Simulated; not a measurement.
# LaAg2, a composed functional: a self-consistent calculation at fixed positions

Program: an electronic-structure code (development build), plane waves with its own PAW datasets. The cell is a known structure type with other elements put in, at an estimated volume. It was generated, and needn't be a real material.

## Input

Lengths are in Å, energies in eV and positions fractional. Keys for the starting density, mixing and convergence are left out.

```yaml
crystal:
  lattice:
    - [2.407985, 4.170747, 0.0]
    - [-2.407985, 4.170747, 0.0]
    - [0.0, 0.0, 3.339417]
  atoms:
    - { symbol: La, position: [0.0, 0.0, 0.0] }
    - { symbol: Ag, position: [0.3333, 0.3334, 0.5] }
    - { symbol: Ag, position: [0.6666, 0.6667, 0.5] }
kpoints:
  mp_grid: { grid: [4, 4, 5], shift: [0.0, 0.0, 0.5] }
magnetization:
  spin_polarized: false
scf:
  occupations: { method: fermi_dirac }
  lower_state_search: "off"
hamiltonian:
  pseudopotentials: { kind: paw }
  xc: { exchange: pbe, correlation: pbe }
basis:
  ecutwfc: 420
```

## Result

- Free energy: -21431.9826 eV per cell, -7143.9942 eV per atom (its zero depends on the PAW datasets)
- Energy extrapolated to zero smearing: -21431.9296 eV per cell
- Valence electrons: 49
- k-points at the start of the run: 21
- Spin: not polarised

Electrons near each atom are the smooth valence density's integral over a sphere (radii in Å: La 1.40, Ag 1.40). The spheres may overlap, only waves up to 11 Å⁻¹ are summed, and the values aren't ionic charges.

| Atom | Electrons |
|---|---|
| La 1 | 8.28 |
| Ag 2 | 18.16 |
| Ag 3 | 18.16 |

Long-wave Fourier components of the smooth valence density, as its integral over the cell times exp(-iG·r), in electrons:

| h k l | d, Å | Re | Im |
|---|---|---|---|
| 0 1 0 | 4.171 | -8.99 | 0.00 |
| 1 0 0 | 4.171 | -8.99 | 0.00 |
| 1 1 0 | 4.171 | -8.99 | 0.00 |
| 0 0 1 | 3.339 | -22.5 | 0.00 |
| 0 1 1 | 2.607 | 14.3 | 0.00 |
| 0 1 -1 | 2.607 | 14.3 | 0.00 |
| 1 0 1 | 2.607 | 14.3 | 0.00 |
| 1 0 -1 | 2.607 | 14.3 | 0.00 |
| 1 1 1 | 2.607 | 14.2 | 0.00 |
| 1 1 -1 | 2.607 | 14.2 | 0.00 |
| 1 -1 0 | 2.408 | 23.3 | 0.01 |
| 1 2 0 | 2.408 | 23.3 | -0.01 |
| 2 1 0 | 2.408 | 23.3 | 0.01 |
| 0 2 0 | 2.085 | -7.16 | 0.01 |

This state isn't known to be the ground state.
